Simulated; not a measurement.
# Bi4Pr2Au2, r2SCAN +U: a self-consistent calculation at fixed positions

Program: an electronic-structure code (development build), plane waves with its own PAW datasets. The cell matches entry 1561801 of the Crystallography Open Database, at 1.019 times its volume per atom.

## Input

Lengths are in Å, energies in eV and positions fractional. Keys for the starting density, mixing and convergence are left out.

```yaml
crystal:
  lattice:
    - [4.6492771, 0.0, 0.0]
    - [0.0, 4.6492771, 0.0]
    - [0.0, 0.0, 9.92360959]
  atoms:
    - { symbol: Bi, position: [0.25, 0.25, 0.81824], spin: 0.0 }
    - { symbol: Bi, position: [0.75, 0.75, 0.18176], spin: 0.0 }
    - { symbol: Pr, position: [0.75, 0.75, 0.7625], spin: 2.0 }
    - { symbol: Pr, position: [0.25, 0.25, 0.2375], spin: -2.0 }
    - { symbol: Bi, position: [0.75, 0.25, 0.5], spin: 0.0 }
    - { symbol: Bi, position: [0.25, 0.75, 0.5], spin: 0.0 }
    - { symbol: Au, position: [0.75, 0.25, 0.0], spin: 0.0 }
    - { symbol: Au, position: [0.25, 0.75, 0.0], spin: 0.0 }
kpoints:
  mp_grid: { grid: [4, 4, 2], shift: [0.0, 0.0, 0.0] }
magnetization:
  spin_polarized: true
scf:
  occupations: { method: fermi_dirac, width: 0.0602 }
hamiltonian:
  pseudopotentials: { kind: paw }
  xc: r2scan
  hubbard:
    projectors: all-electron-ortho-atomic
    sites: [{ species: Pr, l: f, u_eff: 3.04 }]
basis:
  ecutwfc: 500
```

## Result

- Free energy: -89873.2106 eV per cell, -11234.1513 eV per atom (its zero depends on the PAW datasets)
- Energy extrapolated to zero smearing: -89873.1929 eV per cell
- Valence electrons: 124
- k-points at the start of the run: 20 (the crystal's symmetry wasn't imposed)
- Spin: collinear
- Total spin moment of the cell: about 0.0 μB

Electrons near each atom are the smooth valence density's integral over a sphere (radii in Å: Bi 1.40, Pr 1.40, Au 1.40). The spheres may overlap, only waves up to 11 Å⁻¹ are summed, and the values aren't ionic charges. The spin moments are the program's own, from other spheres that don't overlap.

| Atom | Electrons | Spin moment, μB |
|---|---|---|
| Bi 1 | 12.95 | -0.01 |
| Bi 2 | 12.95 | 0.01 |
| Pr 3 | 10.36 | 2.10 |
| Pr 4 | 10.36 | -2.10 |
| Bi 5 | 12.88 | 0.01 |
| Bi 6 | 12.88 | -0.01 |
| Au 7 | 17.90 | 0.00 |
| Au 8 | 17.90 | 0.00 |

Long-wave Fourier components of the smooth valence density, as its integral over the cell times exp(-iG·r), in electrons:

| h k l | d, Å | Re | Im |
|---|---|---|---|
| 0 0 1 | 9.924 | 21.7 | 0.00 |
| 0 0 2 | 4.962 | 21.6 | 0.00 |
| 0 1 1 | 4.210 | 3.12 | 0.00 |
| 0 1 -1 | 4.210 | -3.12 | 0.00 |
| 1 0 1 | 4.210 | 3.11 | 0.00 |
| 1 0 -1 | 4.210 | -3.11 | 0.00 |
| 0 1 2 | 3.393 | 11.5 | 0.00 |
| 0 1 -2 | 3.393 | -11.5 | 0.00 |
| 1 0 2 | 3.393 | 11.5 | 0.00 |
| 1 0 -2 | 3.393 | -11.5 | 0.00 |
| 0 0 3 | 3.308 | -11.7 | 0.00 |
| 1 1 0 | 3.288 | 13.0 | 0.00 |
| 1 -1 0 | 3.288 | -13.0 | 0.00 |
| 1 1 1 | 3.121 | 0.06 | 0.00 |

This state isn't known to be the ground state. An open f shell has many self-consistent states, and a run often ends in a higher one.
